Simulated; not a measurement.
# Bi2Hg2O6, a composed functional: a self-consistent calculation at fixed positions

Program: an electronic-structure code (development build), plane waves with its own PAW datasets. The cell is a known structure type with other elements put in, then strained and with its atoms displaced. It was generated, and needn't be a real material.

## Input

Lengths are in Å, energies in eV and positions fractional. Keys for the starting density, mixing and convergence are left out.

```yaml
crystal:
  lattice:
    - [6.324783, -0.011768, 0.018613]
    - [-3.172583, 5.298867, 0.031893]
    - [-3.150348, 1.809676, 4.987225]
  atoms:
    - { symbol: Bi, position: [0.99518, 0.013876, 0.003037] }
    - { symbol: Bi, position: [0.490286, 0.498838, 0.497085] }
    - { symbol: Hg, position: [0.211128, 0.78049, 0.670622] }
    - { symbol: Hg, position: [0.736835, 0.311152, 0.166976] }
    - { symbol: O, position: [0.413961, 0.054145, 0.887565] }
    - { symbol: O, position: [0.936183, 0.469153, 0.870481] }
    - { symbol: O, position: [0.542156, 0.585105, 0.88309] }
    - { symbol: O, position: [0.435958, 0.10893, 0.369442] }
    - { symbol: O, position: [0.020287, 0.582352, 0.378613] }
    - { symbol: O, position: [0.910595, 0.963934, 0.362486] }
kpoints:
  mp_grid: { grid: [2, 2, 2], shift: [0, 0, 0] }
magnetization:
  spin_polarized: false
scf:
  occupations: { method: fermi_dirac }
hamiltonian:
  pseudopotentials: { kind: paw }
  xc:
    exchange: pbe
    correlation: pbe
    exx: { coeff: 0.303, omega: 0.138 }
basis:
  ecutwfc: 420
```

## Result

The hybrid ran on the mesh above. Its free energy and density were then corrected to a 4×4×4 mesh, by adding the change that a PBE run showed between the two meshes.

- Free energy: -55824.8924 eV per cell, -5582.4892 eV per atom (its zero depends on the PAW datasets)
- Valence electrons: 106
- k-points at the start of the run: 8
- Spin: not polarised

Electrons near each atom are the smooth valence density's integral over a sphere (radii in Å: Bi 1.40, Hg 1.40, O 0.95). The spheres may overlap, only waves up to 11 Å⁻¹ are summed, and the values aren't ionic charges.

| Atom | Electrons |
|---|---|
| Bi 1 | 12.33 |
| Bi 2 | 12.26 |
| Hg 3 | 18.65 |
| Hg 4 | 18.67 |
| O 5 | 5.51 |
| O 6 | 5.56 |
| O 7 | 5.55 |
| O 8 | 5.50 |
| O 9 | 5.57 |
| O 10 | 5.55 |

Long-wave Fourier components of the smooth valence density, as its integral over the cell times exp(-iG·r), in electrons:

| h k l | d, Å | Re | Im |
|---|---|---|---|
| 1 0 0 | 5.117 | 2.74 | 0.96 |
| 1 -1 -1 | 5.115 | 0.72 | 3.07 |
| 0 0 1 | 4.982 | 1.11 | -1.00 |
| 0 1 0 | 4.965 | -3.11 | 0.20 |
| 1 -1 0 | 4.391 | -13.2 | -20.7 |
| 1 0 -1 | 4.360 | -15.3 | 18.3 |
| 0 1 1 | 4.351 | -15.2 | -15.5 |
| 2 -1 -1 | 3.162 | 33.1 | 6.63 |
| 1 0 1 | 3.096 | 29.1 | 11.5 |
| 1 -2 -1 | 3.086 | 29.8 | 8.08 |
| 1 -1 -2 | 3.084 | 29.3 | -7.78 |
| 1 1 0 | 3.076 | 30.8 | -2.52 |
| 0 1 -1 | 3.030 | 27.7 | -12.6 |
| 2 -1 0 | 2.677 | -9.20 | 7.26 |

This state isn't known to be the ground state.
